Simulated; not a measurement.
# Pd3Tl3Y3, PBE: a self-consistent calculation at fixed positions

Program: an electronic-structure code (development build), plane waves with its own PAW datasets. The cell is strained, with displaced atoms. It was generated, and needn't be a real material.

## Input

Lengths are in Å, energies in eV and positions fractional. Keys for the starting density, mixing and convergence are left out.

```yaml
crystal:
  lattice:
    - [3.9293, 6.806505, 0.001267]
    - [-3.915513, 6.798546, -0.00149]
    - [0.001335, -6.2e-05, 3.803664]
  atoms:
    - { symbol: Pd, position: [0.030672, 0.973068, 0.498281] }
    - { symbol: Tl, position: [0.26637, 0.758409, 0.020661] }
    - { symbol: Tl, position: [0.753064, 0.003009, 0.035829] }
    - { symbol: Tl, position: [0.991051, 0.252955, 0.998514] }
    - { symbol: Pd, position: [0.344361, 0.314028, 0.962288] }
    - { symbol: Pd, position: [0.677794, 0.669119, 0.998996] }
    - { symbol: "Y", position: [0.593536, 0.412159, 0.480769] }
    - { symbol: "Y", position: [0.410478, 0.009883, 0.482605] }
    - { symbol: "Y", position: [0.963667, 0.631935, 0.501427] }
kpoints:
  mp_grid: { grid: [3, 3, 5], shift: [0.0, 0.5, 0.0] }
magnetization:
  spin_polarized: false
scf:
  occupations: { method: fermi_dirac }
  lower_state_search: "off"
hamiltonian:
  pseudopotentials: { kind: paw }
  xc: pbe
basis:
  ecutwfc: 420
```

## Result

- Free energy: -66802.1723 eV per cell, -7422.4636 eV per atom (its zero depends on the PAW datasets)
- Energy extrapolated to zero smearing: -66802.0614 eV per cell
- Valence electrons: 126
- k-points at the start of the run: 23
- Spin: not polarised

Electrons near each atom are the smooth valence density's integral over a sphere (radii in Å: Pd 1.40, Tl 1.40, Y 1.40). The spheres may overlap, only waves up to 11 Å⁻¹ are summed, and the values aren't ionic charges.

| Atom | Electrons |
|---|---|
| Pd 1 | 17.50 |
| Tl 2 | 11.50 |
| Tl 3 | 11.48 |
| Tl 4 | 11.40 |
| Pd 5 | 17.26 |
| Pd 6 | 17.35 |
| Y 7 | 8.80 |
| Y 8 | 8.85 |
| Y 9 | 8.85 |

Long-wave Fourier components of the smooth valence density, as its integral over the cell times exp(-iG·r), in electrons:

| h k l | d, Å | Re | Im |
|---|---|---|---|
| 1 1 0 | 6.803 | 3.63 | -1.38 |
| 1 0 0 | 6.802 | 3.60 | 0.97 |
| 0 1 0 | 6.790 | 8.60 | 3.16 |
| 2 1 0 | 3.930 | 22.4 | -9.81 |
| 1 2 0 | 3.923 | 23.6 | 7.34 |
| 1 -1 0 | 3.922 | 25.0 | -6.36 |
| 0 0 1 | 3.804 | 19.1 | -1.27 |
| 2 2 0 | 3.401 | 6.26 | -3.62 |
| 2 0 0 | 3.401 | 1.62 | 2.29 |
| 0 2 0 | 3.395 | -3.37 | 2.04 |
| 1 0 1 | 3.321 | -10.6 | 1.99 |
| 1 1 -1 | 3.320 | -13.1 | 1.61 |
| 1 1 1 | 3.320 | -15.4 | -4.45 |
| 0 1 -1 | 3.319 | -15.8 | -0.38 |

This state isn't known to be the ground state.
